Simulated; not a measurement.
# LiRhSn2, a composed functional: a self-consistent calculation at fixed positions

Program: an electronic-structure code (development build), plane waves with its own PAW datasets. The cell is a known structure type with other elements put in, then strained and with its atoms displaced. It was generated, and needn't be a real material.

## Input

Lengths are in Å, energies in eV and positions fractional. Keys for the starting density, mixing and convergence are left out.

```yaml
crystal:
  lattice:
    - [-0.026661, 3.308562, 3.278378]
    - [3.224462, 0.004173, 3.247545]
    - [3.232238, 3.285504, -0.003603]
  atoms:
    - { symbol: Li, position: [0.01147, 0.930584, 0.996208] }
    - { symbol: Rh, position: [0.476281, 0.54412, 0.477034] }
    - { symbol: Sn, position: [0.288116, 0.275521, 0.225924] }
    - { symbol: Sn, position: [0.766116, 0.732281, 0.733534] }
kpoints:
  mp_grid: { grid: [5, 5, 5], shift: [0.5, 0.0, 0.0] }
magnetization:
  spin_polarized: false
scf:
  occupations: { method: methfessel_paxton, width: 0.2137 }
  lower_state_search: "off"
hamiltonian:
  pseudopotentials: { kind: paw }
  xc: { exchange: { pbe: 0.56, rpw86: 0.44 }, correlation: pbe }
basis:
  ecutwfc: 420
```

## Result

- Free energy: -18720.2143 eV per cell, -4680.0536 eV per atom (its zero depends on the PAW datasets)
- Energy extrapolated to zero smearing: -18720.2148 eV per cell
- Valence electrons: 48
- k-points at the start of the run: 63
- Spin: not polarised

Electrons near each atom are the smooth valence density's integral over a sphere (radii in Å: Li 1.40, Rh 1.40, Sn 1.40). The spheres may overlap, only waves up to 11 Å⁻¹ are summed, and the values aren't ionic charges.

| Atom | Electrons |
|---|---|
| Li 1 | 2.97 |
| Rh 2 | 16.34 |
| Sn 3 | 12.38 |
| Sn 4 | 12.35 |

Long-wave Fourier components of the smooth valence density, as its integral over the cell times exp(-iG·r), in electrons:

| h k l | d, Å | Re | Im |
|---|---|---|---|
| 1 0 0 | 3.803 | -11.8 | -1.84 |
| 0 0 1 | 3.768 | -9.96 | -1.72 |
| 1 1 1 | 3.762 | -7.26 | 0.38 |
| 0 1 0 | 3.756 | -12.8 | 4.46 |
| 1 0 1 | 3.295 | -4.54 | 4.00 |
| 1 1 0 | 3.264 | -3.58 | 2.58 |
| 0 1 1 | 3.241 | -4.14 | -2.41 |
| 2 1 1 | 2.329 | 21.5 | -1.00 |
| 1 -1 0 | 2.317 | 21.2 | 0.79 |
| 1 0 -1 | 2.312 | 21.6 | -3.75 |
| 0 1 -1 | 2.309 | 21.0 | -4.54 |
| 1 1 2 | 2.304 | 21.7 | 2.67 |
| 1 2 1 | 2.288 | 20.4 | -1.97 |
| 2 0 1 | 1.992 | -3.32 | -3.27 |

This state isn't known to be the ground state.
